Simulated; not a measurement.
# Ca2Ru2Se6, ωPBEh: a self-consistent calculation at fixed positions

Program: an electronic-structure code (development build), plane waves with its own PAW datasets. The cell is a known structure type with other elements put in, then strained and with its atoms displaced. It was generated, and needn't be a real material.

## Input

Lengths are in Å, energies in eV and positions fractional. Keys for the starting density, mixing and convergence are left out.

```yaml
crystal:
  lattice:
    - [3.948829, -0.071418, -0.033373]
    - [2.086412, -6.035565, 0.092562]
    - [0.077444, 0.161662, -9.422706]
  atoms:
    - { symbol: Ca, position: [0.779016, 0.523434, 0.728232] }
    - { symbol: Ca, position: [0.25916, 0.488365, 0.235417] }
    - { symbol: Ru, position: [0.04376, 0.997928, 0.013042] }
    - { symbol: Ru, position: [0.98648, 0.990236, 0.474906] }
    - { symbol: Se, position: [0.137928, 0.818902, 0.744951] }
    - { symbol: Se, position: [0.914322, 0.171154, 0.228635] }
    - { symbol: Se, position: [0.465976, 0.257284, 0.553449] }
    - { symbol: Se, position: [0.566759, 0.793785, 0.065552] }
    - { symbol: Se, position: [0.566354, 0.718475, 0.437452] }
    - { symbol: Se, position: [0.382863, 0.248351, 0.936926] }
kpoints:
  mp_grid: { grid: [4, 2, 1], shift: [0, 0, 0] }
magnetization:
  spin_polarized: false
scf:
  occupations: { method: fermi_dirac }
hamiltonian:
  pseudopotentials: { kind: paw }
  xc: wpbeh
basis:
  ecutwfc: 420
```

## Result

The hybrid ran on the mesh above. Its free energy and density were then corrected to a 5×3×2 mesh, by adding the change that a PBE run showed between the two meshes.

- Free energy: -48220.2511 eV per cell, -4822.0251 eV per atom (its zero depends on the PAW datasets)
- Valence electrons: 148
- k-points at the start of the run: 6
- Spin: not polarised

Electrons near each atom are the smooth valence density's integral over a sphere (radii in Å: Ca 1.40, Ru 1.40, Se 1.40). The spheres may overlap, only waves up to 11 Å⁻¹ are summed, and the values aren't ionic charges.

| Atom | Electrons |
|---|---|
| Ca 1 | 8.53 |
| Ca 2 | 8.47 |
| Ru 3 | 15.56 |
| Ru 4 | 15.08 |
| Se 5 | 15.10 |
| Se 6 | 15.33 |
| Se 7 | 15.10 |
| Se 8 | 15.35 |
| Se 9 | 15.09 |
| Se 10 | 15.02 |

Long-wave Fourier components of the smooth valence density, as its integral over the cell times exp(-iG·r), in electrons:

| h k l | d, Å | Re | Im |
|---|---|---|---|
| 0 0 1 | 9.417 | 0.83 | -4.49 |
| 0 1 0 | 5.994 | 24.8 | 1.21 |
| 0 1 -1 | 5.141 | 13.7 | 1.35 |
| 0 1 1 | 4.976 | 1.90 | -7.30 |
| 0 0 2 | 4.709 | 22.3 | -5.07 |
| 1 1 0 | 3.791 | 21.6 | -4.21 |
| 0 1 -2 | 3.769 | 25.1 | -1.24 |
| 1 0 0 | 3.708 | -2.11 | -6.21 |
| 0 1 2 | 3.640 | 22.6 | -3.05 |
| 1 1 1 | 3.523 | -21.6 | -7.46 |
| 1 1 -1 | 3.510 | 3.50 | -1.56 |
| 1 0 1 | 3.483 | 14.1 | -11.5 |
| 1 0 -1 | 3.418 | -6.79 | -7.01 |
| 0 0 3 | 3.139 | -4.04 | -8.84 |

This state isn't known to be the ground state.
